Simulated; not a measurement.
# Dy2Pb6, PBE: a self-consistent calculation at fixed positions

Program: an electronic-structure code (development build), plane waves with its own PAW datasets. The cell matches entry 1524912 of the Crystallography Open Database, at 1.010 times its volume per atom.

## Input

Lengths are in Å, energies in eV and positions fractional. Keys for the starting density, mixing and convergence are left out.

```yaml
crystal:
  lattice:
    - [4.82143822, 0.0, 4.82143822]
    - [0.0, 4.82143822, 0.0]
    - [4.82143822, 0.0, -4.82143822]
  atoms:
    - { symbol: Dy, position: [0.0, 0.0, 0.0], spin: 5.0 }
    - { symbol: Dy, position: [0.5, 0.0, 0.5], spin: -5.0 }
    - { symbol: Pb, position: [0.25, 0.5, 0.75], spin: 0.0 }
    - { symbol: Pb, position: [0.75, 0.5, 0.25], spin: 0.0 }
    - { symbol: Pb, position: [0.0, 0.0, 0.5], spin: 0.0 }
    - { symbol: Pb, position: [0.5, 0.0, 0.0], spin: 0.0 }
    - { symbol: Pb, position: [0.25, 0.5, 0.25], spin: 0.0 }
    - { symbol: Pb, position: [0.75, 0.5, 0.75], spin: 0.0 }
kpoints:
  mp_grid: { grid: [3, 4, 3], shift: [0.0, 0.0, 0.0] }
magnetization:
  spin_polarized: true
scf:
  occupations: { method: fermi_dirac }
hamiltonian:
  pseudopotentials: { kind: paw }
  xc: pbe
basis:
  ecutwfc: 420
```

## Result

- Free energy: -92652.1109 eV per cell, -11581.5139 eV per atom (its zero depends on the PAW datasets)
- Energy extrapolated to zero smearing: -92651.9558 eV per cell
- Valence electrons: 124
- k-points at the start of the run: 19 (the crystal's symmetry wasn't imposed)
- Spin: collinear
- Total spin moment of the cell: about 0.0 μB

Electrons near each atom are the smooth valence density's integral over a sphere (radii in Å: Dy 1.40, Pb 1.40). The spheres may overlap, only waves up to 11 Å⁻¹ are summed, and the values aren't ionic charges. The spin moments are the program's own, from other spheres that don't overlap.

| Atom | Electrons | Spin moment, μB |
|---|---|---|
| Dy 1 | 17.80 | 4.57 |
| Dy 2 | 17.80 | -4.57 |
| Pb 3 | 12.06 | 0.00 |
| Pb 4 | 12.06 | 0.00 |
| Pb 5 | 12.06 | 0.00 |
| Pb 6 | 12.06 | 0.00 |
| Pb 7 | 12.06 | 0.00 |
| Pb 8 | 12.06 | 0.00 |

Long-wave Fourier components of the smooth valence density, as its integral over the cell times exp(-iG·r), in electrons:

| h k l | d, Å | Re | Im |
|---|---|---|---|
| 0 1 0 | 4.821 | 11.0 | 0.00 |
| 1 0 1 | 4.821 | 11.0 | 0.00 |
| 1 0 -1 | 4.821 | 11.0 | 0.00 |
| 0 0 2 | 3.409 | 10.3 | 0.00 |
| 1 1 1 | 3.409 | 10.3 | 0.00 |
| 1 1 -1 | 3.409 | 10.3 | 0.00 |
| 1 -1 1 | 3.409 | 10.3 | 0.00 |
| 1 -1 -1 | 3.409 | 10.3 | 0.00 |
| 2 0 0 | 3.409 | 10.3 | 0.00 |
| 0 1 2 | 2.784 | 65.0 | 0.00 |
| 0 1 -2 | 2.784 | 65.0 | 0.00 |
| 2 1 0 | 2.784 | 65.0 | 0.00 |
| 2 -1 0 | 2.784 | 65.0 | 0.00 |
| 0 2 0 | 2.411 | 55.4 | 0.00 |

This state isn't known to be the ground state. An open f shell has many self-consistent states, and a run often ends in a higher one.
